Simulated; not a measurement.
# Cs3RbP6, r2SCAN: a self-consistent calculation at fixed positions

Program: an electronic-structure code (development build), plane waves with its own PAW datasets. The cell is a crystal's, with a point defect. It was generated, and needn't be a real material.

## Input

Lengths are in Å, energies in eV and positions fractional. Keys for the starting density, mixing and convergence are left out.

```yaml
crystal:
  lattice:
    - [-4.942105, -0.0283, 4.683668]
    - [4.98819, -0.048603, 4.73236]
    - [0.007773, 7.428057, 4.646907]
  atoms:
    - { symbol: Cs, position: [0.740076, 0.23791, 0.498102] }
    - { symbol: Rb, position: [0.278594, 0.753854, 0.514727] }
    - { symbol: P, position: [0.135575, 0.1345, 0.140381] }
    - { symbol: P, position: [0.271462, 0.283876, 0.839886] }
    - { symbol: P, position: [0.883875, 0.905237, 0.841903] }
    - { symbol: P, position: [0.733869, 0.76677, 0.11522] }
    - { symbol: P, position: [0.851566, 0.876824, 0.290945] }
    - { symbol: P, position: [0.143053, 0.169493, 0.699684] }
    - { symbol: Cs, position: [0.694204, 0.244169, 0.025826] }
    - { symbol: Cs, position: [0.247104, 0.721132, 0.999192] }
kpoints:
  mp_grid: { grid: [3, 3, 3], shift: [0.5, 0.0, 0.0] }
magnetization:
  spin_polarized: false
scf:
  occupations: { method: fermi_dirac }
  lower_state_search: "off"
hamiltonian:
  pseudopotentials: { kind: paw }
  xc: r2scan
basis:
  ecutwfc: 500
```

## Result

- Free energy: -24896.0369 eV per cell, -2489.6037 eV per atom (its zero depends on the PAW datasets)
- Energy extrapolated to zero smearing: -24896.0362 eV per cell
- Valence electrons: 66
- k-points at the start of the run: 14
- Spin: not polarised

Electrons near each atom are the smooth valence density's integral over a sphere (radii in Å: Cs 1.40, Rb 1.40, P 1.39). The spheres may overlap, only waves up to 11 Å⁻¹ are summed, and the values aren't ionic charges.

| Atom | Electrons |
|---|---|
| Cs 1 | 6.69 |
| Rb 2 | 7.45 |
| P 3 | 4.63 |
| P 4 | 4.74 |
| P 5 | 4.92 |
| P 6 | 4.76 |
| P 7 | 4.60 |
| P 8 | 4.87 |
| Cs 9 | 6.73 |
| Cs 10 | 6.71 |

Long-wave Fourier components of the smooth valence density, as its integral over the cell times exp(-iG·r), in electrons:

| h k l | d, Å | Re | Im |
|---|---|---|---|
| 0 0 1 | 7.466 | 7.89 | 0.43 |
| 0 1 0 | 6.273 | 10.1 | -1.01 |
| 1 0 0 | 6.209 | 5.71 | -0.99 |
| 0 1 1 | 6.203 | 6.34 | -1.16 |
| 1 0 1 | 6.167 | 10.1 | 1.01 |
| 1 -1 0 | 4.965 | -2.56 | 2.77 |
| 1 1 1 | 4.707 | -4.45 | 3.56 |
| 1 -1 1 | 4.142 | 6.03 | -0.16 |
| 1 -1 -1 | 4.127 | 6.92 | -2.09 |
| 0 1 -1 | 4.058 | -4.10 | 0.48 |
| 1 0 -1 | 4.034 | -6.10 | 0.42 |
| 1 1 0 | 4.012 | 12.0 | 3.37 |
| 0 1 2 | 4.002 | -5.30 | 2.16 |
| 1 0 2 | 3.999 | -7.39 | 0.31 |

This state isn't known to be the ground state.
